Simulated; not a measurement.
# Te4K3BaCl2, a composed functional: a self-consistent calculation at fixed positions

Program: an electronic-structure code (development build), plane waves with its own PAW datasets. The cell is a crystal's, with a point defect. It was generated, and needn't be a real material.

## Input

Lengths are in Å, energies in eV and positions fractional. Keys for the starting density, mixing and convergence are left out.

```yaml
crystal:
  lattice:
    - [0.017101, -0.025076, 7.157984]
    - [7.877528, -0.011422, 0.018607]
    - [3.919441, 7.440411, -3.595419]
  atoms:
    - { symbol: Te, position: [0.856582, 0.339206, 0.743543] }
    - { symbol: Te, position: [0.154557, 0.707263, 0.220585] }
    - { symbol: Te, position: [0.6046, 0.096238, 0.216181] }
    - { symbol: Te, position: [0.40469, 0.918715, 0.739329] }
    - { symbol: K, position: [0.10175, 0.245419, 0.253985] }
    - { symbol: K, position: [0.902204, 0.860106, 0.692511] }
    - { symbol: K, position: [0.35715, 0.453365, 0.752478] }
    - { symbol: Ba, position: [0.60462, 0.543262, 0.206105] }
    - { symbol: Cl, position: [0.213778, 0.980325, 0.969973] }
    - { symbol: Cl, position: [0.753198, 0.995303, 0.00184] }
kpoints:
  mp_grid: { grid: [3, 3, 3], shift: [0.0, 0.0, 0.0] }
magnetization:
  spin_polarized: false
scf:
  occupations: { method: fermi_dirac }
  lower_state_search: "off"
hamiltonian:
  pseudopotentials: { kind: paw }
  xc:
    exchange: { pbe: { weight: 1.0, kappa: 0.657, mu: 0.2011 } }
    correlation: pbesol
total_charge: -1
basis:
  ecutwfc: 420
```

## Result

- Free energy: -40579.9473 eV per cell, -4057.9947 eV per atom (its zero depends on the PAW datasets)
- Energy extrapolated to zero smearing: -40579.7743 eV per cell
- Valence electrons: 116
- k-points at the start of the run: 14
- Spin: not polarised

Electrons near each atom are the smooth valence density's integral over a sphere (radii in Å: Te 1.40, K 1.40, Ba 1.40, Cl 1.28). The spheres may overlap, only waves up to 11 Å⁻¹ are summed, and the values aren't ionic charges.

| Atom | Electrons |
|---|---|
| Te 1 | 14.04 |
| Te 2 | 14.06 |
| Te 3 | 14.08 |
| Te 4 | 14.07 |
| K 5 | 7.81 |
| K 6 | 7.82 |
| K 7 | 7.82 |
| Ba 8 | 7.32 |
| Cl 9 | 6.17 |
| Cl 10 | 6.14 |

Long-wave Fourier components of the smooth valence density, as its integral over the cell times exp(-iG·r), in electrons:

| h k l | d, Å | Re | Im |
|---|---|---|---|
| 0 0 1 | 7.433 | 15.9 | 1.46 |
| 0 1 0 | 6.969 | 15.6 | -0.50 |
| 0 1 1 | 6.952 | 11.0 | 2.60 |
| 1 0 -1 | 6.467 | 0.20 | -1.50 |
| 1 0 0 | 6.432 | -3.10 | -1.12 |
| 1 1 0 | 5.310 | 8.07 | 1.25 |
| 1 -1 -1 | 5.285 | -1.78 | -1.48 |
| 1 1 -1 | 4.335 | -18.9 | 4.34 |
| 1 -1 -2 | 4.314 | 30.0 | -7.98 |
| 1 1 1 | 4.306 | 25.4 | 0.76 |
| 1 -1 0 | 4.301 | -26.3 | 1.99 |
| 0 1 -1 | 4.200 | 6.64 | -0.71 |
| 0 1 2 | 4.189 | 12.1 | 1.59 |
| 1 0 -2 | 4.088 | -1.29 | 2.11 |

This state isn't known to be the ground state.
